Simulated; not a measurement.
# Rb2Li2C2O8, PBE: a self-consistent calculation at fixed positions

Program: an electronic-structure code (development build), plane waves with its own PAW datasets. The cell is disordered. It was generated, and needn't be a real material.

## Input

Lengths are in Å, energies in eV and positions fractional. Keys for the starting density, mixing and convergence are left out.

```yaml
crystal:
  lattice:
    - [6.000362, -1.033574, -0.374292]
    - [0.09399, 6.649825, -0.441799]
    - [0.032987, -0.50963, 6.257912]
  atoms:
    - { symbol: Rb, position: [0.126467, 0.630824, 0.227227] }
    - { symbol: Rb, position: [0.959202, 0.057245, 0.871011] }
    - { symbol: Li, position: [0.427823, 0.231738, 0.216318] }
    - { symbol: Li, position: [0.491938, 0.274907, 0.782265] }
    - { symbol: C, position: [0.497078, 0.746073, 0.615444] }
    - { symbol: C, position: [0.652195, 0.957499, 0.261525] }
    - { symbol: O, position: [0.007686, 0.048488, 0.392064] }
    - { symbol: O, position: [0.195916, 0.302227, 0.53257] }
    - { symbol: O, position: [0.282207, 0.552811, 0.759569] }
    - { symbol: O, position: [0.806367, 0.281475, 0.35272] }
    - { symbol: O, position: [0.416919, 0.006006, 0.479127] }
    - { symbol: O, position: [0.636734, 0.65292, 0.274919] }
    - { symbol: O, position: [0.937286, 0.420376, 0.636729] }
    - { symbol: O, position: [0.798028, 0.655963, 0.574607] }
kpoints:
  mp_grid: { grid: [3, 3, 3], shift: [0.0, 0.5, 0.5] }
magnetization:
  spin_polarized: false
scf:
  occupations: { method: fermi_dirac }
  lower_state_search: "off"
hamiltonian:
  pseudopotentials: { kind: paw }
  xc: pbe
basis:
  ecutwfc: 420
```

## Result

- Free energy: -11953.9917 eV per cell, -853.8566 eV per atom (its zero depends on the PAW datasets)
- Energy extrapolated to zero smearing: -11953.8254 eV per cell
- Valence electrons: 80
- k-points at the start of the run: 14
- Spin: not polarised

Electrons near each atom are the smooth valence density's integral over a sphere (radii in Å: Rb 1.40, Li 1.40, C 1.06, O 0.95). The spheres may overlap, only waves up to 11 Å⁻¹ are summed, and the values aren't ionic charges.

| Atom | Electrons |
|---|---|
| Rb 1 | 7.45 |
| Rb 2 | 7.44 |
| Li 3 | 2.35 |
| Li 4 | 2.32 |
| C 5 | 2.89 |
| C 6 | 2.94 |
| O 7 | 5.24 |
| O 8 | 5.24 |
| O 9 | 5.29 |
| O 10 | 5.25 |
| O 11 | 5.32 |
| O 12 | 5.27 |
| O 13 | 5.18 |
| O 14 | 5.24 |

Long-wave Fourier components of the smooth valence density, as its integral over the cell times exp(-iG·r), in electrons:

| h k l | d, Å | Re | Im |
|---|---|---|---|
| 0 1 0 | 6.509 | -3.62 | -1.85 |
| 0 0 1 | 6.197 | -24.2 | -3.95 |
| 1 0 0 | 6.017 | 8.54 | 1.44 |
| 0 1 -1 | 4.883 | -1.27 | 8.14 |
| 1 -1 0 | 4.817 | 1.18 | 10.2 |
| 1 0 -1 | 4.467 | -6.25 | -4.22 |
| 1 0 1 | 4.181 | 5.68 | 0.67 |
| 0 1 1 | 4.176 | 4.59 | -2.58 |
| 1 1 0 | 4.105 | -4.04 | -4.86 |
| 1 -1 1 | 3.923 | -2.58 | 4.97 |
| 1 -1 -1 | 3.694 | 5.86 | -2.47 |
| 1 1 -1 | 3.672 | 13.3 | 13.1 |
| 0 2 0 | 3.254 | 2.67 | -12.5 |
| 1 1 1 | 3.217 | 11.1 | 10.7 |

This state isn't known to be the ground state.
